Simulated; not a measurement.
# TaF5, a composed functional: a self-consistent calculation at fixed positions

Program: an electronic-structure code (development build), plane waves with its own PAW datasets. The system is an isolated atom, molecule or cluster in a periodic box.

## Input

Lengths are in Å, energies in eV and positions fractional. Keys for the starting density, mixing and convergence are left out.

```yaml
crystal:
  lattice:
    - [13.005068, 0.0, 0.0]
    - [0.0, 13.005068, 0.0]
    - [0.0, 0.0, 13.005068]
  atoms:
    - { symbol: Ta, position: [0.5, 0.5, 0.5] }
    - { symbol: F, position: [0.672635317, 0.5, 0.5] }
    - { symbol: F, position: [0.413682341, 0.64950657, 0.5] }
    - { symbol: F, position: [0.413682341, 0.35049343, 0.5] }
    - { symbol: F, position: [0.5, 0.5, 0.672635317] }
    - { symbol: F, position: [0.5, 0.5, 0.327364683] }
kpoints:
  mp_grid: { grid: [1, 1, 1], shift: [0.0, 0.0, 0.0] }
magnetization:
  spin_polarized: false
scf:
  occupations: { method: fermi_dirac, width: 0.0119 }
  lower_state_search: "off"
hamiltonian:
  pseudopotentials: { kind: paw }
  xc: { exchange: r2scan, correlation: pbe }
basis:
  ecutwfc: 500
```

## Result

- Free energy: -13988.3463 eV per cell, -2331.3911 eV per atom (its zero depends on the PAW datasets)
- Energy extrapolated to zero smearing: -13988.3463 eV per cell
- Valence electrons: 48
- k-points at the start of the run: 1
- Spin: not polarised

Electrons near each atom are the smooth valence density's integral over a sphere (radii in Å: Ta 1.40, F 0.96). The spheres may overlap, only waves up to 11 Å⁻¹ are summed, and the values aren't ionic charges.

| Atom | Electrons |
|---|---|
| Ta 1 | 10.18 |
| F 2 | 6.58 |
| F 3 | 6.58 |
| F 4 | 6.58 |
| F 5 | 6.59 |
| F 6 | 6.59 |

Long-wave Fourier components of the smooth valence density, as its integral over the cell times exp(-iG·r), in electrons:

| h k l | d, Å | Re | Im |
|---|---|---|---|
| 0 0 1 | 13.005 | -39.3 | 0.00 |
| 0 1 0 | 13.005 | -41.1 | 0.00 |
| 1 0 0 | 13.005 | -41.1 | -1.06 |
| 0 1 1 | 9.196 | 32.7 | 0.00 |
| 0 1 -1 | 9.196 | 32.7 | 0.00 |
| 1 0 1 | 9.196 | 32.7 | 1.04 |
| 1 0 -1 | 9.196 | 32.7 | 1.04 |
| 1 1 0 | 9.196 | 35.3 | -1.94 |
| 1 -1 0 | 9.196 | 35.3 | -1.94 |
| 1 1 1 | 7.508 | -27.1 | 1.90 |
| 1 1 -1 | 7.508 | -27.1 | 1.90 |
| 1 -1 1 | 7.508 | -27.1 | 1.90 |
| 1 -1 -1 | 7.508 | -27.1 | 1.90 |
| 0 0 2 | 6.503 | 22.6 | 0.00 |

This state isn't known to be the ground state.
